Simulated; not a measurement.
# Ho2K2S4, r2SCAN with spin-orbit coupling: a self-consistent calculation at fixed positions

Program: an electronic-structure code (development build), plane waves with its own PAW datasets. The cell is a known structure type with other elements put in, at an estimated volume. It was generated, and needn't be a real material.

## Input

Lengths are in Å, energies in eV and positions fractional. Keys for the starting density, mixing and convergence are left out.

```yaml
crystal:
  lattice:
    - [2.014856, 1.16328, 7.439336]
    - [-2.014857, 3.48984, 0.0]
    - [6.04457, -1.16328, -7.439336]
  atoms:
    - { symbol: Ho, position: [0.0, 0.5, 0.5], spin: 4, spin_axis: [0.62601, -0.12048, -0.77046] }
    - { symbol: Ho, position: [0.5, 0.5, 0.0], spin: -4, spin_axis: [0.62601, -0.12048, -0.77046] }
    - { symbol: K, position: [0.0, 0.0, 0.0] }
    - { symbol: K, position: [0.5, 0.0, 0.5] }
    - { symbol: S, position: [0.46738, 0.76631, 0.76631] }
    - { symbol: S, position: [0.96738, 0.76631, 0.26631] }
    - { symbol: S, position: [0.03262, 0.23369, 0.73369] }
    - { symbol: S, position: [0.53262, 0.23369, 0.23369] }
kpoints:
  mp_grid: { grid: [3, 5, 3], shift: [0.0, 0.5, 0.5] }
magnetization:
  noncollinear: true
  spin_orbit: true
scf:
  occupations: { method: cold, width: 0.0523 }
hamiltonian:
  pseudopotentials: { kind: paw_fr }
  xc: r2scan
basis:
  ecutwfc: 500
```

## Result

- Free energy: -29345.0317 eV per cell, -3668.1290 eV per atom (its zero depends on the PAW datasets)
- Energy extrapolated to zero smearing: -29345.0317 eV per cell
- Valence electrons: 84
- k-points at the start of the run: 23
- Spin: spinor wavefunctions
- Total spin moment of the cell: about (0.0, 0.0, 0.0) μB

Electrons near each atom are the smooth valence density's integral over a sphere (radii in Å: Ho 1.40, K 1.40, S 1.32). The spheres may overlap, only waves up to 11 Å⁻¹ are summed, and the values aren't ionic charges. The spin moments are the program's own, under a smooth weight round each atom that overlaps its neighbours', so an atom can show some of a neighbour's spin and they needn't add up to the total.

| Atom | Electrons | Spin moment (x, y, z), μB |
|---|---|---|
| Ho 1 | 18.69 | 2.37, -0.46, -2.91 |
| Ho 2 | 18.69 | -2.37, 0.46, 2.91 |
| K 3 | 7.85 | 0.00, 0.00, 0.00 |
| K 4 | 7.85 | 0.00, 0.00, 0.00 |
| S 5 | 5.41 | 0.00, 0.00, 0.00 |
| S 6 | 5.41 | 0.00, 0.00, 0.00 |
| S 7 | 5.41 | 0.00, 0.00, 0.00 |
| S 8 | 5.41 | 0.00, 0.00, 0.00 |

Long-wave Fourier components of the smooth valence density, as its integral over the cell times exp(-iG·r), in electrons:

| h k l | d, Å | Re | Im |
|---|---|---|---|
| 1 0 -1 | 7.439 | -28.8 | 0.00 |
| 2 0 -2 | 3.720 | 30.2 | 0.00 |
| 0 1 0 | 3.448 | -16.4 | 0.00 |
| 0 1 -2 | 3.448 | -16.4 | 0.00 |
| 1 0 1 | 3.448 | -16.4 | 0.00 |
| 1 1 -1 | 3.331 | 27.1 | 0.00 |
| 1 -1 1 | 3.331 | 27.1 | 0.00 |
| 0 0 2 | 3.331 | 27.1 | 0.00 |
| 1 -1 -1 | 2.959 | 46.2 | 0.00 |
| 1 1 -3 | 2.959 | 46.2 | 0.00 |
| 2 0 0 | 2.959 | 46.2 | 0.00 |
| 2 1 -2 | 2.749 | -11.4 | 0.00 |
| 2 -1 0 | 2.749 | -11.4 | 0.00 |
| 1 0 -3 | 2.749 | -11.4 | 0.00 |

This state isn't known to be the ground state. An open f shell has many self-consistent states, and a run often ends in a higher one.
